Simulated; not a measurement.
# Zr2N2, PBE: a self-consistent calculation at fixed positions

Program: an electronic-structure code (development build), plane waves with its own PAW datasets. The cell is strained, with displaced atoms. It was generated, and needn't be a real material.

## Input

Lengths are in Å, energies in eV and positions fractional. Keys for the starting density, mixing and convergence are left out.

```yaml
crystal:
  lattice:
    - [-2.341542, -0.001504, 2.341547]
    - [2.341642, -0.001818, 2.341647]
    - [-0.000314, 4.687034, -0.003322]
  atoms:
    - { symbol: Zr, position: [0.021433, 0.971976, 0.01231] }
    - { symbol: Zr, position: [0.529404, 0.525084, 0.498096] }
    - { symbol: "N", position: [0.017784, 0.950169, 0.505772] }
    - { symbol: "N", position: [0.512349, 0.526162, 0.033905] }
kpoints:
  mp_grid: { grid: [5, 5, 4], shift: [0.5, 0.5, 0.5] }
magnetization:
  spin_polarized: false
scf:
  occupations: { method: cold, width: 0.0264 }
  lower_state_search: "off"
hamiltonian:
  pseudopotentials: { kind: paw }
  xc: pbe
basis:
  ecutwfc: 420
```

## Result

- Free energy: -9142.0349 eV per cell, -2285.5087 eV per atom (its zero depends on the PAW datasets)
- Energy extrapolated to zero smearing: -9142.0347 eV per cell
- Valence electrons: 34
- k-points at the start of the run: 50
- Spin: not polarised

Electrons near each atom are the smooth valence density's integral over a sphere (radii in Å: Zr 1.40, N 1.02). The spheres may overlap, only waves up to 11 Å⁻¹ are summed, and the values aren't ionic charges.

| Atom | Electrons |
|---|---|
| Zr 1 | 10.24 |
| Zr 2 | 10.31 |
| N 3 | 4.93 |
| N 4 | 4.93 |

Long-wave Fourier components of the smooth valence density, as its integral over the cell times exp(-iG·r), in electrons:

| h k l | d, Å | Re | Im |
|---|---|---|---|
| 0 0 1 | 4.687 | -0.12 | -1.54 |
| 0 1 0 | 3.312 | -0.16 | 4.01 |
| 1 0 0 | 3.311 | 0.03 | 0.20 |
| 0 1 -1 | 2.706 | 4.09 | -0.81 |
| 1 0 -1 | 2.706 | 4.05 | -1.52 |
| 1 0 1 | 2.703 | 4.09 | -0.62 |
| 0 1 1 | 2.703 | 4.41 | 0.05 |
| 0 0 2 | 2.344 | 13.5 | -1.84 |
| 1 1 0 | 2.342 | 13.4 | -1.35 |
| 1 -1 0 | 2.342 | 13.3 | -2.27 |
| 1 1 -1 | 2.096 | 0.25 | 1.02 |
| 1 -1 1 | 2.095 | -0.05 | -0.54 |
| 1 -1 -1 | 2.095 | -0.03 | 0.89 |
| 1 1 1 | 2.094 | -0.02 | -0.40 |

This state isn't known to be the ground state.
